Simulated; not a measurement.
# O8N2Cl2Sn4, PBEsol: a self-consistent calculation at fixed positions

Program: an electronic-structure code (development build), plane waves with its own PAW datasets. The cell is a known structure type with other elements put in, at an estimated volume. It was generated, and needn't be a real material.

## Input

Lengths are in Å, energies in eV and positions fractional. Keys for the starting density, mixing and convergence are left out.

```yaml
crystal:
  lattice:
    - [-13.19738, 0.0, 0.0]
    - [0.0, 0.0, 4.626892]
    - [0.0, 4.233021, 2.313446]
  atoms:
    - { symbol: O, position: [0.838, 0.296, 0.6] }
    - { symbol: O, position: [0.162, 0.896, 0.4] }
    - { symbol: O, position: [0.662, 0.296, 0.6] }
    - { symbol: O, position: [0.338, 0.896, 0.4] }
    - { symbol: O, position: [0.75, 0.945, 0.074] }
    - { symbol: O, position: [0.25, 0.019, 0.926] }
    - { symbol: "N", position: [0.75, 0.043, 0.73] }
    - { symbol: "N", position: [0.25, 0.773, 0.27] }
    - { symbol: Cl, position: [0.0, 0.5, 0.0] }
    - { symbol: Cl, position: [0.5, 0.5, 0.0] }
    - { symbol: O, position: [0.75, 0.767, 0.652] }
    - { symbol: O, position: [0.25, 0.419, 0.348] }
    - { symbol: Sn, position: [0.8864, 0.8089, 0.3822] }
    - { symbol: Sn, position: [0.1136, 0.1911, 0.6178] }
    - { symbol: Sn, position: [0.6136, 0.8089, 0.3822] }
    - { symbol: Sn, position: [0.3864, 0.1911, 0.6178] }
kpoints:
  mp_grid: { grid: [2, 5, 4], shift: [0.5, 0.0, 0.0] }
magnetization:
  spin_polarized: false
scf:
  occupations: { method: fermi_dirac }
  lower_state_search: "off"
hamiltonian:
  pseudopotentials: { kind: paw }
  xc: pbesol
basis:
  ecutwfc: 420
```

## Result

- Free energy: -31149.6270 eV per cell, -1946.8517 eV per atom (its zero depends on the PAW datasets)
- Energy extrapolated to zero smearing: -31149.6266 eV per cell
- Valence electrons: 128
- k-points at the start of the run: 11
- Spin: not polarised

Electrons near each atom are the smooth valence density's integral over a sphere (radii in Å: O 0.95, N 1.02, Cl 1.28, Sn 1.40). The spheres may overlap, only waves up to 11 Å⁻¹ are summed, and the values aren't ionic charges.

| Atom | Electrons |
|---|---|
| O 1 | 5.59 |
| O 2 | 5.59 |
| O 3 | 5.59 |
| O 4 | 5.59 |
| O 5 | 5.68 |
| O 6 | 5.68 |
| N 7 | 5.11 |
| N 8 | 5.11 |
| Cl 9 | 6.16 |
| Cl 10 | 6.16 |
| O 11 | 5.67 |
| O 12 | 5.67 |
| Sn 13 | 12.12 |
| Sn 14 | 12.12 |
| Sn 15 | 12.12 |
| Sn 16 | 12.12 |

Long-wave Fourier components of the smooth valence density, as its integral over the cell times exp(-iG·r), in electrons:

| h k l | d, Å | Re | Im |
|---|---|---|---|
| 2 0 0 | 6.599 | -22.2 | 0.00 |
| 0 0 1 | 4.233 | -34.3 | 0.00 |
| 0 1 0 | 4.060 | 19.8 | 2.56 |
| 0 1 1 | 4.060 | 19.8 | 2.56 |
| 1 0 1 | 4.031 | -3.48 | 0.00 |
| 1 0 -1 | 4.031 | 3.48 | 0.00 |
| 1 1 0 | 3.881 | -15.3 | -1.81 |
| 1 1 1 | 3.881 | 15.3 | 1.81 |
| 1 -1 0 | 3.881 | 15.3 | -1.81 |
| 1 -1 -1 | 3.881 | -15.3 | 1.81 |
| 2 0 1 | 3.563 | 9.36 | 0.00 |
| 2 0 -1 | 3.563 | 9.36 | 0.00 |
| 2 1 0 | 3.458 | -17.6 | -4.26 |
| 2 1 1 | 3.458 | -17.6 | -4.26 |

This state isn't known to be the ground state.
